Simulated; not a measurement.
# KAlS2O8, PBE: a self-consistent calculation at fixed positions

Program: an electronic-structure code (development build), plane waves with its own PAW datasets. The cell is a slab in vacuum. It was generated, and needn't be a real material.

## Input

Lengths are in Å, energies in eV and positions fractional. Keys for the starting density, mixing and convergence are left out.

```yaml
crystal:
  lattice:
    - [11.682433, 0.0, 0.0]
    - [-0.125633, 4.826949, 0.0]
    - [0.0, 0.0, 18.16098356]
  atoms:
    - { symbol: K, position: [0.865308, 0.724118, 0.49641827] }
    - { symbol: Al, position: [0.363439, 0.249785, 0.49940885] }
    - { symbol: S, position: [0.062661, 0.232668, 0.51637449] }
    - { symbol: S, position: [0.668571, 0.251561, 0.49549249] }
    - { symbol: O, position: [0.976949, 0.250553, 0.4545031] }
    - { symbol: O, position: [0.783639, 0.218504, 0.54659454] }
    - { symbol: O, position: [0.184378, 0.376926, 0.50394552] }
    - { symbol: O, position: [0.293131, 0.903992, 0.43300328] }
    - { symbol: O, position: [0.100301, 0.917759, 0.55510715] }
    - { symbol: O, position: [0.648604, 0.921196, 0.44745692] }
    - { symbol: O, position: [0.567532, 0.446263, 0.49811364] }
    - { symbol: O, position: [0.454537, 0.8993, 0.56699672] }
kpoints:
  mp_grid: { grid: [2, 4, 1], shift: [0.0, 0.0, 0.0] }
magnetization:
  spin_polarized: false
scf:
  occupations: { method: fermi_dirac }
hamiltonian:
  pseudopotentials: { kind: paw }
  xc: pbe
basis:
  ecutwfc: 420
```

## Result

- Free energy: -8402.6031 eV per cell, -700.2169 eV per atom (its zero depends on the PAW datasets)
- Energy extrapolated to zero smearing: -8402.3899 eV per cell
- Valence electrons: 72
- k-points at the start of the run: 6
- Spin: not polarised

Electrons near each atom are the smooth valence density's integral over a sphere (radii in Å: K 1.40, Al 1.40, S 1.32, O 0.95). The spheres may overlap, only waves up to 11 Å⁻¹ are summed, and the values aren't ionic charges.

| Atom | Electrons |
|---|---|
| K 1 | 7.83 |
| Al 2 | 1.43 |
| S 3 | 7.23 |
| S 4 | 6.75 |
| O 5 | 5.78 |
| O 6 | 5.59 |
| O 7 | 5.71 |
| O 8 | 5.24 |
| O 9 | 5.47 |
| O 10 | 5.40 |
| O 11 | 5.68 |
| O 12 | 5.22 |

Long-wave Fourier components of the smooth valence density, as its integral over the cell times exp(-iG·r), in electrons:

| h k l | d, Å | Re | Im |
|---|---|---|---|
| 0 0 1 | 18.161 | -68.6 | 0.44 |
| 1 0 0 | 11.678 | 4.39 | 4.51 |
| 1 0 1 | 9.823 | -4.30 | -4.41 |
| 1 0 -1 | 9.823 | -4.83 | -5.18 |
| 0 0 2 | 9.081 | 59.1 | -0.77 |
| 1 0 2 | 7.168 | 4.43 | 4.75 |
| 1 0 -2 | 7.168 | 5.61 | 6.28 |
| 0 0 3 | 6.054 | -45.7 | 0.92 |
| 2 0 0 | 5.839 | -0.18 | -7.43 |
| 2 0 1 | 5.559 | 0.42 | 9.73 |
| 2 0 -1 | 5.559 | -0.03 | 5.06 |
| 1 0 3 | 5.375 | -4.46 | -5.19 |
| 1 0 -3 | 5.375 | -6.47 | -7.48 |
| 2 0 2 | 4.911 | -0.68 | -11.2 |

This state isn't known to be the ground state.
